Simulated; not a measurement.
# Cu4Te4, RPBE with spin-orbit coupling: a self-consistent calculation at fixed positions

Program: an electronic-structure code (development build), plane waves with its own PAW datasets. The cell is a known structure type with other elements put in, at an estimated volume. It was generated, and needn't be a real material.

## Input

Lengths are in Å, energies in eV and positions fractional. Keys for the starting density, mixing and convergence are left out.

```yaml
crystal:
  lattice:
    - [6.32342792, 0.0, 0.0]
    - [0.0, 5.87967866, 0.0]
    - [0.0, 0.0, 3.74161378]
  atoms:
    - { symbol: Cu, position: [0.189, 0.002, 0.25], spin: 1, spin_axis: [0.0, 0.0, 1.0] }
    - { symbol: Cu, position: [0.811, 0.998, 0.75], spin: 1, spin_axis: [0.0, 0.0, 1.0] }
    - { symbol: Cu, position: [0.689, 0.498, 0.75], spin: 1, spin_axis: [0.0, 0.0, 1.0] }
    - { symbol: Cu, position: [0.311, 0.502, 0.25], spin: 1, spin_axis: [0.0, 0.0, 1.0] }
    - { symbol: Te, position: [0.572, 0.231, 0.25] }
    - { symbol: Te, position: [0.428, 0.769, 0.75] }
    - { symbol: Te, position: [0.072, 0.269, 0.75] }
    - { symbol: Te, position: [0.928, 0.731, 0.25] }
kpoints:
  mp_grid: { grid: [3, 3, 5], shift: [0.0, 0.0, 0.0] }
magnetization:
  noncollinear: true
  spin_orbit: true
scf:
  occupations: { method: fermi_dirac, width: 0.0221 }
hamiltonian:
  pseudopotentials: { kind: paw_fr }
  xc: rpbe
basis:
  ecutwfc: 420
```

## Result

- Free energy: -54484.6202 eV per cell, -6810.5775 eV per atom (its zero depends on the PAW datasets)
- Energy extrapolated to zero smearing: -54484.6173 eV per cell
- Valence electrons: 140
- k-points at the start of the run: 12
- Spin: spinor wavefunctions, with every site's spin moment under 0.01 μB

Electrons near each atom are the smooth valence density's integral over a sphere (radii in Å: Cu 1.40, Te 1.40). The spheres may overlap, only waves up to 11 Å⁻¹ are summed, and the values aren't ionic charges.

| Atom | Electrons |
|---|---|
| Cu 1 | 18.95 |
| Cu 2 | 18.95 |
| Cu 3 | 18.95 |
| Cu 4 | 18.95 |
| Te 5 | 14.35 |
| Te 6 | 14.35 |
| Te 7 | 14.35 |
| Te 8 | 14.35 |

Long-wave Fourier components of the smooth valence density, as the integral over the cell of the density times exp(-iG·r), in electrons:

| h k l | d, Å | Re | Im |
|---|---|---|---|
| 1 1 0 | 4.306 | 19.6 | 0.00 |
| 1 -1 0 | 4.306 | 19.6 | 0.00 |
| 1 0 1 | 3.220 | -38.2 | 0.00 |
| 1 0 -1 | 3.220 | 38.2 | 0.00 |
| 2 0 0 | 3.162 | -18.6 | 0.00 |
| 0 2 0 | 2.940 | 21.9 | 0.00 |
| 1 1 1 | 2.824 | 31.5 | 0.00 |
| 1 1 -1 | 2.824 | -31.5 | 0.00 |
| 1 -1 1 | 2.824 | -31.5 | 0.00 |
| 1 -1 -1 | 2.824 | 31.5 | 0.00 |
| 2 1 0 | 2.785 | -27.8 | 0.00 |
| 2 -1 0 | 2.785 | 27.8 | 0.00 |
| 1 2 0 | 2.666 | 2.24 | 0.00 |
| 1 -2 0 | 2.666 | -2.24 | 0.00 |

This state isn't known to be the ground state.
